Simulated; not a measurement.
# Cu2O4Cs2, a composed functional: a self-consistent calculation at fixed positions

Program: an electronic-structure code (development build), plane waves with its own PAW datasets. The cell matches entry 1527507 of the Crystallography Open Database, at 0.977 times its volume per atom.

## Input

Lengths are in Å, energies in eV and positions fractional. Keys for the starting density, mixing and convergence are left out.

```yaml
crystal:
  lattice:
    - [2.58982187, 6.04787904, 0.0]
    - [2.58982187, -6.04787904, 0.0]
    - [0.0, 0.0, -5.38802021]
  atoms:
    - { symbol: Cu, position: [0.0, 0.0, 0.75] }
    - { symbol: Cu, position: [0.0, 0.0, 0.25] }
    - { symbol: O, position: [0.103, 0.897, 0.0] }
    - { symbol: O, position: [0.897, 0.103, 0.5] }
    - { symbol: O, position: [0.897, 0.103, 0.0] }
    - { symbol: O, position: [0.103, 0.897, 0.5] }
    - { symbol: Cs, position: [0.319, 0.681, 0.75] }
    - { symbol: Cs, position: [0.681, 0.319, 0.25] }
kpoints:
  mp_grid: { grid: [4, 4, 4], shift: [0.0, 0.0, 0.5] }
magnetization:
  spin_polarized: false
scf:
  occupations: { method: fermi_dirac }
  lower_state_search: "off"
hamiltonian:
  pseudopotentials: { kind: paw }
  xc: { exchange: { pbe: 0.2, rpw86: 0.8 }, correlation: pbe }
basis:
  ecutwfc: 420
```

## Result

- Free energy: -27011.4024 eV per cell, -3376.4253 eV per atom (its zero depends on the PAW datasets)
- Energy extrapolated to zero smearing: -27011.3995 eV per cell
- Valence electrons: 80
- k-points at the start of the run: 14
- Spin: not polarised

Electrons near each atom are the smooth valence density's integral over a sphere (radii in Å: Cu 1.40, O 0.95, Cs 1.40). The spheres may overlap, only waves up to 11 Å⁻¹ are summed, and the values aren't ionic charges.

| Atom | Electrons |
|---|---|
| Cu 1 | 19.87 |
| Cu 2 | 19.87 |
| O 3 | 5.62 |
| O 4 | 5.62 |
| O 5 | 5.62 |
| O 6 | 5.62 |
| Cs 7 | 6.69 |
| Cs 8 | 6.69 |

Long-wave Fourier components of the smooth valence density, as its integral over the cell times exp(-iG·r), in electrons:

| h k l | d, Å | Re | Im |
|---|---|---|---|
| 1 -1 0 | 6.048 | 32.5 | 0.00 |
| 1 0 0 | 4.761 | 46.2 | 0.00 |
| 0 1 0 | 4.761 | 46.2 | 0.00 |
| 1 -1 1 | 4.023 | -7.27 | 0.00 |
| 1 -1 -1 | 4.023 | 7.27 | 0.00 |
| 1 0 1 | 3.568 | 7.38 | 0.00 |
| 1 0 -1 | 3.568 | -7.38 | 0.00 |
| 0 1 1 | 3.568 | -7.38 | 0.00 |
| 0 1 -1 | 3.568 | 7.38 | 0.00 |
| 2 -1 0 | 3.182 | 29.1 | 0.00 |
| 1 -2 0 | 3.182 | 29.1 | 0.00 |
| 2 -2 0 | 3.024 | 12.3 | 0.00 |
| 2 -1 1 | 2.740 | -1.29 | 0.00 |
| 2 -1 -1 | 2.740 | 1.29 | 0.00 |

This state isn't known to be the ground state.
